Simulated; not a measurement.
# BaTiO3, a composed functional: a self-consistent calculation at fixed positions

Program: an electronic-structure code (development build), plane waves with its own PAW datasets. The cell matches entry 9014627 of the Crystallography Open Database, at 0.996 times its volume per atom.

## Input

Lengths are in Å, energies in eV and positions fractional. Keys for the starting density, mixing and convergence are left out.

```yaml
crystal:
  lattice:
    - [-3.97580486, 0.0, 0.0]
    - [0.0, -2.83208428, 2.84177259]
    - [0.0, 2.83208428, 2.84177259]
  atoms:
    - { symbol: Ba, position: [0.0, 0.0, 0.0] }
    - { symbol: Ti, position: [0.5, 0.5143, 0.5143], spin: 1.0 }
    - { symbol: O, position: [0.0, 0.489, 0.489] }
    - { symbol: O, position: [0.5, 0.99223, 0.50443] }
    - { symbol: O, position: [0.5, 0.50443, 0.99223] }
kpoints:
  mp_grid: { grid: [3, 3, 3], shift: [0, 0, 0] }
magnetization:
  spin_polarized: true
scf:
  occupations: { method: fermi_dirac }
hamiltonian:
  pseudopotentials: { kind: paw }
  xc:
    exchange: pbe
    correlation: pbe
    exx: { coeff: 0.268, omega: 0.144 }
basis:
  ecutwfc: 420
```

## Result

The hybrid ran on the mesh above. Its free energy and density were then corrected to a 5×5×5 mesh, by adding the change that a PBE run showed between the two meshes.

- Free energy: -10163.8307 eV per cell, -2032.7661 eV per atom (its zero depends on the PAW datasets)
- Valence electrons: 40
- k-points at the start of the run: 8
- Spin: collinear, with every site's spin moment under 0.01 μB

Electrons near each atom are the smooth valence density's integral over a sphere (radii in Å: Ba 1.40, Ti 1.40, O 0.95). The spheres may overlap, only waves up to 11 Å⁻¹ are summed, and the values aren't ionic charges.

| Atom | Electrons |
|---|---|
| Ba 1 | 7.43 |
| Ti 2 | 11.66 |
| O 3 | 5.76 |
| O 4 | 5.75 |
| O 5 | 5.75 |

Long-wave Fourier components of the smooth valence density, as its integral over the cell times exp(-iG·r), in electrons:

| h k l | d, Å | Re | Im |
|---|---|---|---|
| 0 0 1 | 4.012 | -8.43 | 0.82 |
| 0 1 0 | 4.012 | -8.43 | 0.82 |
| 1 0 0 | 3.976 | -8.46 | 0.00 |
| 0 1 1 | 2.842 | 5.31 | -0.83 |
| 0 1 -1 | 2.832 | 5.45 | 0.00 |
| 1 0 1 | 2.824 | 5.38 | -1.26 |
| 1 0 -1 | 2.824 | 5.38 | 1.26 |
| 1 1 0 | 2.824 | 5.38 | -1.26 |
| 1 -1 0 | 2.824 | 5.38 | 1.26 |
| 1 1 1 | 2.312 | 7.23 | 1.69 |
| 1 -1 -1 | 2.312 | 7.23 | -1.69 |
| 1 1 -1 | 2.307 | 7.12 | 0.00 |
| 1 -1 1 | 2.307 | 7.12 | 0.00 |
| 0 0 2 | 2.006 | 14.7 | -0.28 |

This state isn't known to be the ground state.
